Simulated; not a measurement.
# O8I4Bi4Ba4, PBEsol: a self-consistent calculation at fixed positions

Program: an electronic-structure code (development build), plane waves with its own PAW datasets. The cell is a slab in vacuum. It was generated, and needn't be a real material.

## Input

Lengths are in Å, energies in eV and positions fractional. Keys for the starting density, mixing and convergence are left out.

```yaml
crystal:
  lattice:
    - [7.588965, 0.0, 0.0]
    - [-2.516202, -5.63224, 0.0]
    - [0.0, 0.0, 19.050427]
  atoms:
    - { symbol: O, position: [0.996334, 0.24813, 0.018043] }
    - { symbol: O, position: [0.014263, 0.291352, 0.362558] }
    - { symbol: O, position: [0.993267, 0.744074, 0.189941] }
    - { symbol: O, position: [0.936314, 0.764023, 0.50975] }
    - { symbol: O, position: [0.026751, 0.731893, 0.042367] }
    - { symbol: O, position: [0.988144, 0.773006, 0.345947] }
    - { symbol: O, position: [0.010603, 0.298739, 0.189296] }
    - { symbol: O, position: [0.953477, 0.279458, 0.502194] }
    - { symbol: I, position: [0.516153, 0.307924, 0.293951] }
    - { symbol: I, position: [0.482243, 0.308074, 0.589473] }
    - { symbol: I, position: [0.496707, 0.781394, 0.130774] }
    - { symbol: I, position: [0.458747, 0.800124, 0.430939] }
    - { symbol: Bi, position: [0.874866, 0.994505, 0.269139] }
    - { symbol: Bi, position: [0.854897, 0.9455, 0.598099] }
    - { symbol: Bi, position: [0.127603, 0.064462, 0.121681] }
    - { symbol: Bi, position: [0.11021, 0.142707, 0.425597] }
    - { symbol: Ba, position: [0.184986, 0.643673, 0.269982] }
    - { symbol: Ba, position: [0.205538, 0.655708, 0.593019] }
    - { symbol: Ba, position: [0.775309, 0.425078, 0.123509] }
    - { symbol: Ba, position: [0.746902, 0.407981, 0.443956] }
kpoints:
  mp_grid: { grid: [3, 3, 1], shift: [0.0, 0.5, 0.0] }
magnetization:
  spin_polarized: false
scf:
  occupations: { method: cold, width: 0.1893 }
  lower_state_search: "off"
hamiltonian:
  pseudopotentials: { kind: paw }
  xc: pbesol
basis:
  ecutwfc: 420
```

## Result

- Free energy: -106637.0464 eV per cell, -5331.8523 eV per atom (its zero depends on the PAW datasets)
- Energy extrapolated to zero smearing: -106637.0626 eV per cell
- Valence electrons: 216
- k-points at the start of the run: 5
- Spin: not polarised

Electrons near each atom are the smooth valence density's integral over a sphere (radii in Å: O 0.95, I 1.40, Bi 1.40, Ba 1.40). The spheres may overlap, only waves up to 11 Å⁻¹ are summed, and the values aren't ionic charges.

| Atom | Electrons |
|---|---|
| O 1 | 5.21 |
| O 2 | 5.76 |
| O 3 | 5.62 |
| O 4 | 5.52 |
| O 5 | 5.33 |
| O 6 | 5.50 |
| O 7 | 5.56 |
| O 8 | 5.56 |
| I 9 | 15.12 |
| I 10 | 15.10 |
| I 11 | 15.10 |
| I 12 | 15.11 |
| Bi 13 | 12.56 |
| Bi 14 | 12.66 |
| Bi 15 | 12.59 |
| Bi 16 | 13.07 |
| Ba 17 | 7.49 |
| Ba 18 | 7.29 |
| Ba 19 | 7.42 |
| Ba 20 | 7.48 |

Long-wave Fourier components of the smooth valence density, as the integral over the cell of the density times exp(-iG·r), in electrons:

| h k l | d, Å | Re | Im |
|---|---|---|---|
| 0 0 1 | 19.050 | -53.1 | -86.2 |
| 0 0 2 | 9.525 | 15.6 | -32.8 |
| 1 0 0 | 6.929 | 27.3 | 1.25 |
| 1 0 1 | 6.512 | 4.68 | -19.3 |
| 1 0 -1 | 6.512 | 8.73 | 11.5 |
| 0 0 3 | 6.350 | -12.2 | 1.68 |
| 1 -1 0 | 5.639 | 17.3 | 4.21 |
| 0 1 0 | 5.632 | 14.9 | -3.86 |
| 1 0 2 | 5.603 | 8.67 | -2.68 |
| 1 0 -2 | 5.603 | 3.45 | -1.43 |
| 1 -1 1 | 5.407 | -4.16 | -0.07 |
| 1 -1 -1 | 5.407 | -13.5 | 2.29 |
| 0 1 1 | 5.401 | 0.03 | 3.16 |
| 0 1 -1 | 5.401 | -2.61 | 16.7 |

This state isn't known to be the ground state.
